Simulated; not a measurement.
# CoAl, r2SCAN: a self-consistent calculation at fixed positions

Program: an electronic-structure code (development build), plane waves with its own PAW datasets. The cell is a known structure type with other elements put in, at an estimated volume. It was generated, and needn't be a real material.

## Input

Lengths are in Å, energies in eV and positions fractional. Keys for the starting density, mixing and convergence are left out.

```yaml
crystal:
  lattice:
    - [2.791909, 0.0, 0.0]
    - [0.0, 2.791909, 0.0]
    - [0.0, 0.0, 2.791909]
  atoms:
    - { symbol: Co, position: [0.0, 0.0, 0.0] }
    - { symbol: Al, position: [0.5, 0.5, 0.5] }
kpoints:
  mp_grid: { grid: [6, 6, 6], shift: [0.0, 0.0, 0.0] }
magnetization:
  spin_polarized: false
scf:
  occupations: { method: fermi_dirac, width: 0.0606 }
  lower_state_search: "off"
hamiltonian:
  pseudopotentials: { kind: paw }
  xc: r2scan
basis:
  ecutwfc: 500
```

## Result

- Free energy: -5672.9947 eV per cell, -2836.4973 eV per atom (its zero depends on the PAW datasets)
- Energy extrapolated to zero smearing: -5672.9873 eV per cell
- Valence electrons: 20
- k-points at the start of the run: 20
- Spin: not polarised

Electrons near each atom are the smooth valence density's integral over a sphere (radii in Å: Co 1.39, Al 1.40). The spheres may overlap, only waves up to 11 Å⁻¹ are summed, and the values aren't ionic charges.

| Atom | Electrons |
|---|---|
| Co 1 | 17.19 |
| Al 2 | 2.84 |

Long-wave Fourier components of the smooth valence density, as its integral over the cell times exp(-iG·r), in electrons:

| h k l | d, Å | Re | Im |
|---|---|---|---|
| 0 0 1 | 2.792 | 11.8 | 0.00 |
| 0 1 0 | 2.792 | 11.8 | 0.00 |
| 1 0 0 | 2.792 | 11.8 | 0.00 |
| 0 1 1 | 1.974 | 9.28 | 0.00 |
| 0 1 -1 | 1.974 | 9.28 | 0.00 |
| 1 0 1 | 1.974 | 9.28 | 0.00 |
| 1 0 -1 | 1.974 | 9.28 | 0.00 |
| 1 1 0 | 1.974 | 9.28 | 0.00 |
| 1 -1 0 | 1.974 | 9.28 | 0.00 |
| 1 1 1 | 1.612 | 7.89 | 0.00 |
| 1 1 -1 | 1.612 | 7.89 | 0.00 |
| 1 -1 1 | 1.612 | 7.89 | 0.00 |
| 1 -1 -1 | 1.612 | 7.89 | 0.00 |
| 0 0 2 | 1.396 | 6.32 | 0.00 |

This state isn't known to be the ground state.
